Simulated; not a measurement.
# S4Ti2, r2SCAN +U: a self-consistent calculation at fixed positions

Program: an electronic-structure code (development build), plane waves with its own PAW datasets. The cell is a known structure type with other elements put in, then strained and with its atoms displaced. It was generated, and needn't be a real material.

## Input

Lengths are in Å, energies in eV and positions fractional. Keys for the starting density, mixing and convergence are left out.

```yaml
crystal:
  lattice:
    - [3.67418, 0.004439, -0.015085]
    - [0.004439, 3.687136, -0.021869]
    - [-0.030777, -0.044618, 7.476715]
  atoms:
    - { symbol: S, position: [0.006272, 0.025106, 0.979079] }
    - { symbol: S, position: [0.518562, 0.483224, 0.997153] }
    - { symbol: S, position: [0.500998, 0.991482, 0.629608] }
    - { symbol: S, position: [0.99881, 0.512601, 0.370867] }
    - { symbol: Ti, position: [0.495962, 0.007767, 0.276922], spin: 1.0 }
    - { symbol: Ti, position: [0.003204, 0.504475, 0.723275], spin: 1.0 }
kpoints:
  mp_grid: { grid: [5, 5, 3], shift: [0.5, 0.0, 0.5] }
magnetization:
  spin_polarized: true
scf:
  occupations: { method: methfessel_paxton, width: 0.0836 }
hamiltonian:
  pseudopotentials: { kind: paw }
  xc: r2scan
  hubbard:
    projectors: all-electron-ortho-atomic
    sites: [{ species: Ti, l: d, u_eff: 5.97 }]
    double_counting: amf
basis:
  ecutwfc: 500
```

## Result

- Free energy: -8640.3775 eV per cell, -1440.0629 eV per atom (its zero depends on the PAW datasets)
- Energy extrapolated to zero smearing: -8640.3777 eV per cell
- Valence electrons: 48
- k-points at the start of the run: 38
- Spin: collinear
- Total spin moment of the cell: about 1.4 μB

Electrons near each atom are the smooth valence density's integral over a sphere (radii in Å: S 1.32, Ti 1.40). The spheres may overlap, only waves up to 11 Å⁻¹ are summed, and the values aren't ionic charges. The spin moments are the program's own, from other spheres that don't overlap.

| Atom | Electrons | Spin moment, μB |
|---|---|---|
| S 1 | 5.32 | 0.01 |
| S 2 | 5.31 | 0.01 |
| S 3 | 5.39 | 0.28 |
| S 4 | 5.40 | 0.24 |
| Ti 5 | 10.62 | 0.23 |
| Ti 6 | 10.66 | 0.46 |

Long-wave Fourier components of the smooth valence density, as the integral over the cell of the density times exp(-iG·r), in electrons:

| h k l | d, Å | Re | Im |
|---|---|---|---|
| 0 0 1 | 7.476 | -0.54 | 0.78 |
| 0 0 2 | 3.738 | -9.55 | 1.09 |
| 0 1 0 | 3.687 | -0.01 | -0.59 |
| 1 0 0 | 3.674 | 0.01 | -0.08 |
| 0 1 -1 | 3.322 | 0.42 | 9.50 |
| 1 0 -1 | 3.308 | 0.03 | -10.9 |
| 0 1 1 | 3.291 | -0.53 | -11.5 |
| 1 0 1 | 3.287 | -0.03 | 11.4 |
| 0 1 -2 | 2.641 | -0.31 | -1.01 |
| 1 0 -2 | 2.631 | -0.06 | 0.20 |
| 1 0 2 | 2.610 | 0.01 | 0.59 |
| 0 1 2 | 2.610 | 0.11 | 0.32 |
| 1 1 0 | 2.606 | -12.9 | 0.09 |
| 1 -1 0 | 2.599 | -12.8 | -0.79 |

This state isn't known to be the ground state.
